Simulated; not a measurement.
# Br8Rb2Au2Sb, a composed functional: a self-consistent calculation at fixed positions

Program: an electronic-structure code (development build), plane waves with its own PAW datasets. The cell is a crystal's, with a point defect. It was generated, and needn't be a real material.

## Input

Lengths are in Å, energies in eV and positions fractional. Keys for the starting density, mixing and convergence are left out.

```yaml
crystal:
  lattice:
    - [0.022577, 6.28027, -0.024996]
    - [1.361626, -3.160861, 6.418667]
    - [10.178596, 0.037334, -0.048678]
  atoms:
    - { symbol: Br, position: [0.315132, 0.045179, 0.143859] }
    - { symbol: Br, position: [0.77923, 0.976841, 0.358895] }
    - { symbol: Br, position: [0.685221, 0.958295, 0.857693] }
    - { symbol: Br, position: [0.227244, 0.048003, 0.649254] }
    - { symbol: Rb, position: [0.732777, 0.4968, 0.748132] }
    - { symbol: Rb, position: [0.265579, 0.498675, 0.254051] }
    - { symbol: Br, position: [0.152016, 0.370192, 0.932313] }
    - { symbol: Br, position: [0.300263, 0.636268, 0.571877] }
    - { symbol: Br, position: [0.827704, 0.632909, 0.068622] }
    - { symbol: Br, position: [0.708889, 0.377, 0.42902] }
    - { symbol: Au, position: [0.009376, 0.003806, 0.993739] }
    - { symbol: Au, position: [0.501009, 0.006172, 0.497638] }
    - { symbol: Sb, position: [0.739199, 0.268925, 0.073991] }
kpoints:
  mp_grid: { grid: [3, 3, 2], shift: [0.0, 0.0, 0.0] }
magnetization:
  spin_polarized: false
scf:
  occupations: { method: fermi_dirac }
  lower_state_search: "off"
hamiltonian:
  pseudopotentials: { kind: paw }
  xc: { exchange: rpbe, correlation: pbe }
basis:
  ecutwfc: 420
```

## Result

- Free energy: -61689.1468 eV per cell, -4745.3190 eV per atom (its zero depends on the PAW datasets)
- Energy extrapolated to zero smearing: -61689.0431 eV per cell
- Valence electrons: 127
- k-points at the start of the run: 10
- Spin: not polarised

Electrons near each atom are the smooth valence density's integral over a sphere (radii in Å: Br 1.40, Rb 1.40, Au 1.40, Sb 1.40). The spheres may overlap, only waves up to 11 Å⁻¹ are summed, and the values aren't ionic charges.

| Atom | Electrons |
|---|---|
| Br 1 | 6.31 |
| Br 2 | 6.19 |
| Br 3 | 6.18 |
| Br 4 | 6.11 |
| Rb 5 | 7.46 |
| Rb 6 | 7.46 |
| Br 7 | 6.30 |
| Br 8 | 6.18 |
| Br 9 | 6.35 |
| Br 10 | 6.19 |
| Au 11 | 18.17 |
| Au 12 | 18.08 |
| Sb 13 | 13.18 |

Long-wave Fourier components of the smooth valence density, as its integral over the cell times exp(-iG·r), in electrons:

| h k l | d, Å | Re | Im |
|---|---|---|---|
| 0 0 1 | 9.963 | 12.4 | -5.57 |
| 0 1 0 | 6.412 | 24.3 | -14.7 |
| 0 1 1 | 5.978 | -7.08 | -9.58 |
| 1 -1 0 | 5.658 | -10.9 | -2.93 |
| 1 0 0 | 5.622 | -2.20 | 12.1 |
| 1 0 1 | 5.115 | 35.9 | 11.0 |
| 1 -1 -1 | 5.104 | 21.2 | -8.11 |
| 0 0 2 | 4.981 | 33.7 | -7.45 |
| 0 1 -1 | 4.950 | 4.87 | -11.4 |
| 1 -1 1 | 4.754 | 27.6 | 3.94 |
| 1 0 -1 | 4.704 | 32.5 | 8.54 |
| 0 1 2 | 4.394 | 25.4 | -4.36 |
| 1 0 2 | 3.924 | -4.95 | 8.08 |
| 1 -1 -2 | 3.902 | 8.91 | -9.70 |

This state isn't known to be the ground state.
